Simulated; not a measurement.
# O4Na2Cu2, PBE: a self-consistent calculation at fixed positions

Program: an electronic-structure code (development build), plane waves with its own PAW datasets. The cell matches entry 1527508 of the Crystallography Open Database, at 1.044 times its volume per atom.

## Input

Lengths are in Å, energies in eV and positions fractional. Keys for the starting density, mixing and convergence are left out.

```yaml
crystal:
  lattice:
    - [-1.39429369, 5.3222096, 0.0]
    - [-5.57758054, 5.2881527, 3.22292696]
    - [1.392427, -0.0340569, 3.22292696]
  atoms:
    - { symbol: O, position: [0.0575, 0.1725, 0.7475] }
    - { symbol: O, position: [0.5575, 0.6725, 0.2475] }
    - { symbol: O, position: [0.4425, 0.3275, 0.7525] }
    - { symbol: O, position: [0.9425, 0.8275, 0.2525] }
    - { symbol: Na, position: [0.25, 0.25, 0.25] }
    - { symbol: Na, position: [0.75, 0.75, 0.75] }
    - { symbol: Cu, position: [0.0, 0.0, 0.0] }
    - { symbol: Cu, position: [0.5, 0.5, 0.5] }
kpoints:
  mp_grid: { grid: [6, 4, 5], shift: [0.0, 0.5, 0.5] }
magnetization:
  spin_polarized: true
scf:
  occupations: { method: cold, width: 0.2932 }
hamiltonian:
  pseudopotentials: { kind: paw }
  xc: pbe
basis:
  ecutwfc: 420
```

## Result

- Free energy: -18490.8636 eV per cell, -2311.3579 eV per atom (its zero depends on the PAW datasets)
- Energy extrapolated to zero smearing: -18490.8636 eV per cell
- Valence electrons: 80
- k-points at the start of the run: 60
- Spin: collinear, with every site's spin moment under 0.01 μB

Electrons near each atom are the smooth valence density's integral over a sphere (radii in Å: O 0.95, Na 1.40, Cu 1.40). The spheres may overlap, only waves up to 11 Å⁻¹ are summed, and the values aren't ionic charges.

| Atom | Electrons |
|---|---|
| O 1 | 5.61 |
| O 2 | 5.61 |
| O 3 | 5.61 |
| O 4 | 5.61 |
| Na 5 | 8.43 |
| Na 6 | 8.43 |
| Cu 7 | 19.47 |
| Cu 8 | 19.47 |

Long-wave Fourier components of the smooth valence density, as its integral over the cell times exp(-iG·r), in electrons:

| h k l | d, Å | Re | Im |
|---|---|---|---|
| 1 1 0 | 5.322 | 21.1 | 0.00 |
| 0 1 1 | 3.223 | 32.1 | 0.00 |
| 1 0 -1 | 2.770 | 34.3 | 0.00 |
| 1 2 1 | 2.744 | 50.0 | 0.00 |
| 2 2 0 | 2.661 | 23.8 | 0.00 |
| 0 2 0 | 2.491 | 5.27 | 0.00 |
| 1 2 -1 | 2.490 | 5.27 | 0.00 |
| 1 3 0 | 2.486 | 24.7 | 0.00 |
| 0 1 -1 | 2.485 | 24.7 | 0.00 |
| 1 -1 0 | 2.080 | 44.0 | 0.00 |
| 2 3 -1 | 2.079 | 44.0 | 0.00 |
| 2 4 0 | 2.071 | 16.7 | 0.00 |
| 1 0 1 | 2.071 | 16.7 | 0.00 |
| 2 1 -1 | 2.063 | 0.32 | 0.00 |

This state isn't known to be the ground state.
